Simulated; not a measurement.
# S4Rb4Mn2, PBE: a self-consistent calculation at fixed positions

Program: an electronic-structure code (development build), plane waves with its own PAW datasets. The cell is strained, with displaced atoms. It was generated, and needn't be a real material.

## Input

Lengths are in Å, energies in eV and positions fractional. Keys for the starting density, mixing and convergence are left out.

```yaml
crystal:
  lattice:
    - [-0.018793, 0.008605, 6.375445]
    - [7.178612, 0.007012, -0.021253]
    - [3.605173, 6.66578, -3.189367]
  atoms:
    - { symbol: S, position: [0.907804, 0.289819, 0.801896] }
    - { symbol: S, position: [0.102838, 0.709825, 0.216917] }
    - { symbol: S, position: [0.591701, 0.088203, 0.181835] }
    - { symbol: S, position: [0.394437, 0.915779, 0.793307] }
    - { symbol: Rb, position: [0.180196, 0.195798, 0.303059] }
    - { symbol: Rb, position: [0.830591, 0.816462, 0.702183] }
    - { symbol: Rb, position: [0.363891, 0.506165, 0.692585] }
    - { symbol: Rb, position: [0.656865, 0.49106, 0.313009] }
    - { symbol: Mn, position: [0.260906, 0.987962, 0.986224] }
    - { symbol: Mn, position: [0.767144, 0.008181, 0.004627] }
kpoints:
  mp_grid: { grid: [3, 3, 3], shift: [0.5, 0.0, 0.5] }
magnetization:
  spin_polarized: false
scf:
  occupations: { method: fermi_dirac }
  lower_state_search: "off"
hamiltonian:
  pseudopotentials: { kind: paw }
  xc: pbe
basis:
  ecutwfc: 420
```

## Result

- Free energy: -24480.5762 eV per cell, -2448.0576 eV per atom (its zero depends on the PAW datasets)
- Energy extrapolated to zero smearing: -24480.3507 eV per cell
- Valence electrons: 90
- k-points at the start of the run: 14
- Spin: not polarised

Electrons near each atom are the smooth valence density's integral over a sphere (radii in Å: S 1.32, Rb 1.40, Mn 1.40). The spheres may overlap, only waves up to 11 Å⁻¹ are summed, and the values aren't ionic charges.

| Atom | Electrons |
|---|---|
| S 1 | 5.26 |
| S 2 | 5.25 |
| S 3 | 5.28 |
| S 4 | 5.29 |
| Rb 5 | 7.47 |
| Rb 6 | 7.47 |
| Rb 7 | 7.47 |
| Rb 8 | 7.46 |
| Mn 9 | 14.26 |
| Mn 10 | 14.23 |

Long-wave Fourier components of the smooth valence density, as its integral over the cell times exp(-iG·r), in electrons:

| h k l | d, Å | Re | Im |
|---|---|---|---|
| 0 0 1 | 6.667 | 23.8 | 1.08 |
| 0 1 1 | 6.326 | 24.3 | 1.20 |
| 0 1 0 | 6.316 | 24.3 | -0.10 |
| 1 0 0 | 5.758 | -1.49 | -0.36 |
| 1 0 -1 | 5.746 | 1.07 | 0.80 |
| 1 -1 -1 | 4.781 | -0.50 | 0.01 |
| 1 1 0 | 4.753 | 1.53 | -0.22 |
| 1 -1 0 | 3.886 | 2.63 | -0.51 |
| 1 -1 -2 | 3.884 | -9.65 | 0.76 |
| 1 1 1 | 3.876 | 0.48 | 1.03 |
| 1 1 -1 | 3.864 | 2.05 | -0.64 |
| 0 1 2 | 3.782 | 31.4 | -0.46 |
| 0 1 -1 | 3.776 | 34.0 | -1.43 |
| 1 0 1 | 3.651 | 0.96 | 0.03 |

This state isn't known to be the ground state.
